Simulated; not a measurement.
# Cs2ZrVCl6, r2SCAN: a self-consistent calculation at fixed positions

Program: an electronic-structure code (development build), plane waves with its own PAW datasets. The cell is a slab in vacuum. It was generated, and needn't be a real material.

## Input

Lengths are in Å, energies in eV and positions fractional. Keys for the starting density, mixing and convergence are left out.

```yaml
crystal:
  lattice:
    - [7.284515, 0.0, 0.0]
    - [3.718806, -6.202399, 0.0]
    - [0.0, 0.0, 14.812927]
  atoms:
    - { symbol: Cs, position: [0.52812, 0.573797, 0.340466] }
    - { symbol: Cs, position: [0.911885, 0.857132, 0.143864] }
    - { symbol: Zr, position: [0.514723, 0.566844, 0.057843] }
    - { symbol: V, position: [0.187999, 0.196075, 0.243267] }
    - { symbol: Cl, position: [0.888697, 0.387747, 0.158765] }
    - { symbol: Cl, position: [0.366295, 0.887275, 0.153532] }
    - { symbol: Cl, position: [0.554055, 0.031529, 0.345521] }
    - { symbol: Cl, position: [0.062438, 0.524575, 0.351068] }
    - { symbol: Cl, position: [0.058353, 0.040834, 0.317964] }
    - { symbol: Cl, position: [0.380083, 0.364478, 0.169349] }
kpoints:
  mp_grid: { grid: [3, 3, 1], shift: [0.0, 0.0, 0.0] }
magnetization:
  spin_polarized: false
scf:
  occupations: { method: fermi_dirac }
  lower_state_search: "off"
hamiltonian:
  pseudopotentials: { kind: paw }
  xc: r2scan
basis:
  ecutwfc: 500
```

## Result

- Free energy: -24996.3939 eV per cell, -2499.6394 eV per atom (its zero depends on the PAW datasets)
- Energy extrapolated to zero smearing: -24996.1673 eV per cell
- Valence electrons: 85
- k-points at the start of the run: 5
- Spin: not polarised

Electrons near each atom are the smooth valence density's integral over a sphere (radii in Å: Cs 1.40, Zr 1.40, V 1.40, Cl 1.28). The spheres may overlap, only waves up to 11 Å⁻¹ are summed, and the values aren't ionic charges.

| Atom | Electrons |
|---|---|
| Cs 1 | 6.69 |
| Cs 2 | 6.68 |
| Zr 3 | 9.88 |
| V 4 | 12.26 |
| Cl 5 | 6.30 |
| Cl 6 | 6.34 |
| Cl 7 | 6.18 |
| Cl 8 | 6.18 |
| Cl 9 | 6.34 |
| Cl 10 | 6.25 |

Long-wave Fourier components of the smooth valence density, as its integral over the cell times exp(-iG·r), in electrons:

| h k l | d, Å | Re | Im |
|---|---|---|---|
| 0 0 1 | 14.813 | 11.8 | -65.3 |
| 0 0 2 | 7.407 | -25.4 | -8.35 |
| 1 1 0 | 6.315 | -0.87 | -12.8 |
| 1 0 0 | 6.248 | -4.50 | -12.2 |
| 0 1 0 | 6.202 | -5.12 | -4.89 |
| 1 1 1 | 5.809 | -1.47 | 1.01 |
| 1 1 -1 | 5.809 | 18.3 | -10.2 |
| 1 0 1 | 5.756 | -18.4 | -1.00 |
| 1 0 -1 | 5.756 | 6.28 | 1.89 |
| 0 1 1 | 5.721 | -14.7 | 2.68 |
| 0 1 -1 | 5.721 | 1.91 | 4.14 |
| 0 0 3 | 4.938 | 2.76 | -3.86 |
| 1 1 2 | 4.806 | 8.65 | -0.12 |
| 1 1 -2 | 4.806 | 15.2 | 10.8 |

This state isn't known to be the ground state.
